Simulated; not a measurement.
# N2Br2H8, PBE: a self-consistent calculation at fixed positions

Program: an electronic-structure code (development build), plane waves with its own PAW datasets. The cell is disordered. It was generated, and needn't be a real material.

## Input

Lengths are in Å, energies in eV and positions fractional. Keys for the starting density, mixing and convergence are left out.

```yaml
crystal:
  lattice:
    - [4.558873, 0.702392, -0.555572]
    - [-1.013945, 5.586834, -0.006139]
    - [-0.248897, -0.176444, 5.737027]
  atoms:
    - { symbol: "N", position: [0.291197, 0.763196, 0.967922] }
    - { symbol: "N", position: [0.591565, 0.663604, 0.661604] }
    - { symbol: Br, position: [0.90399, 0.362423, 0.020256] }
    - { symbol: Br, position: [0.643719, 0.140374, 0.480732] }
    - { symbol: H, position: [0.160753, 0.530832, 0.512409] }
    - { symbol: H, position: [0.739154, 0.844572, 0.101429] }
    - { symbol: H, position: [0.690684, 0.630674, 0.314421] }
    - { symbol: H, position: [0.295222, 0.183059, 0.788269] }
    - { symbol: H, position: [0.169443, 0.012708, 0.21381] }
    - { symbol: H, position: [0.015558, 0.807908, 0.599065] }
    - { symbol: H, position: [0.890103, 0.932915, 0.852102] }
    - { symbol: H, position: [0.050178, 0.73217, 0.285185] }
kpoints:
  mp_grid: { grid: [4, 3, 3], shift: [0.5, 0.0, 0.5] }
magnetization:
  spin_polarized: false
scf:
  occupations: { method: fermi_dirac }
  lower_state_search: "off"
hamiltonian:
  pseudopotentials: { kind: paw }
  xc: pbe
basis:
  ecutwfc: 420
```

## Result

- Free energy: -6437.8188 eV per cell, -536.4849 eV per atom (its zero depends on the PAW datasets)
- Energy extrapolated to zero smearing: -6437.7150 eV per cell
- Valence electrons: 32
- k-points at the start of the run: 18
- Spin: not polarised

Electrons near each atom are the smooth valence density's integral over a sphere (radii in Å: N 1.02, Br 1.40, H 0.66). The spheres may overlap, only waves up to 11 Å⁻¹ are summed, and the values aren't ionic charges.

| Atom | Electrons |
|---|---|
| N 1 | 4.08 |
| N 2 | 4.07 |
| Br 3 | 5.79 |
| Br 4 | 5.80 |
| H 5 | 0.40 |
| H 6 | 0.42 |
| H 7 | 0.40 |
| H 8 | 0.38 |
| H 9 | 0.40 |
| H 10 | 0.38 |
| H 11 | 0.39 |
| H 12 | 0.42 |

Long-wave Fourier components of the smooth valence density, as its integral over the cell times exp(-iG·r), in electrons:

| h k l | d, Å | Re | Im |
|---|---|---|---|
| 0 1 0 | 5.674 | -0.80 | 2.47 |
| 0 0 1 | 5.663 | 1.56 | 2.44 |
| 1 0 0 | 4.579 | -1.38 | 4.21 |
| 0 1 -1 | 4.066 | 0.57 | 2.73 |
| 0 1 1 | 3.952 | -5.23 | 0.37 |
| 1 0 -1 | 3.893 | 5.69 | -1.61 |
| 1 -1 0 | 3.618 | -5.69 | 1.93 |
| 1 1 0 | 3.511 | 2.91 | -3.42 |
| 1 0 1 | 3.301 | 4.89 | -6.93 |
| 1 -1 -1 | 3.220 | -2.05 | -1.78 |
| 1 1 -1 | 3.200 | -0.22 | -6.42 |
| 1 -1 1 | 2.902 | -4.94 | 3.23 |
| 0 2 0 | 2.837 | -5.43 | -2.26 |
| 0 0 2 | 2.831 | 5.21 | -1.49 |

This state isn't known to be the ground state.
